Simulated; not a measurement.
# SrSn2Ag2, a composed functional: a self-consistent calculation at fixed positions

Program: an electronic-structure code (development build), plane waves with its own PAW datasets. The cell is a slab in vacuum. It was generated, and needn't be a real material.

## Input

Lengths are in Å, energies in eV and positions fractional. Keys for the starting density, mixing and convergence are left out.

```yaml
crystal:
  lattice:
    - [4.523488, 0.0, 0.0]
    - [-2.248728, 6.086099, 0.0]
    - [0.0, 0.0, 20.11566247]
  atoms:
    - { symbol: Sr, position: [0.982687, 0.048184, 0.42255631] }
    - { symbol: Sn, position: [0.685638, 0.38152, 0.48879326] }
    - { symbol: Sn, position: [0.545599, 0.967368, 0.54766916] }
    - { symbol: Ag, position: [0.89995, 0.752378, 0.5774437] }
    - { symbol: Ag, position: [0.321547, 0.567941, 0.47147553] }
kpoints:
  mp_grid: { grid: [4, 3, 1], shift: [0.5, 0.0, 0.0] }
magnetization:
  spin_polarized: false
scf:
  occupations: { method: fermi_dirac }
  lower_state_search: "off"
hamiltonian:
  pseudopotentials: { kind: paw }
  xc:
    exchange: { pbe: { weight: 1.0, kappa: 1.026, mu: 0.1556 } }
    correlation: lda
efield:
  axis: 3
  dipole_correction: true
basis:
  ecutwfc: 420
```

## Result

- Free energy: -30794.3325 eV per cell, -6158.8665 eV per atom (its zero depends on the PAW datasets)
- Energy extrapolated to zero smearing: -30794.2771 eV per cell
- Valence electrons: 76
- k-points at the start of the run: 6
- Spin: not polarised

Electrons near each atom are the smooth valence density's integral over a sphere (radii in Å: Sr 1.40, Sn 1.40, Ag 1.40). The spheres may overlap, only waves up to 11 Å⁻¹ are summed, and the values aren't ionic charges.

| Atom | Electrons |
|---|---|
| Sr 1 | 8.03 |
| Sn 2 | 12.49 |
| Sn 3 | 12.36 |
| Ag 4 | 18.07 |
| Ag 5 | 18.24 |

Long-wave Fourier components of the smooth valence density, as its integral over the cell times exp(-iG·r), in electrons:

| h k l | d, Å | Re | Im |
|---|---|---|---|
| 0 0 1 | 20.116 | -70.7 | 4.05 |
| 0 0 2 | 10.058 | 56.6 | -6.78 |
| 0 0 3 | 6.705 | -37.6 | 7.18 |
| 0 1 0 | 6.086 | -5.04 | 16.0 |
| 0 1 1 | 5.825 | -2.82 | -10.3 |
| 0 1 -1 | 5.825 | 15.1 | -17.7 |
| 0 1 2 | 5.207 | 6.34 | 1.18 |
| 0 1 -2 | 5.207 | -24.3 | 16.0 |
| 0 0 4 | 5.029 | 18.7 | -4.89 |
| 0 1 3 | 4.506 | -4.93 | 9.83 |
| 0 1 -3 | 4.506 | 30.0 | -12.5 |
| 1 0 0 | 4.243 | -2.13 | 8.32 |
| 1 -1 0 | 4.237 | 2.66 | 0.77 |
| 1 0 1 | 4.152 | -2.78 | -5.73 |

This state isn't known to be the ground state.
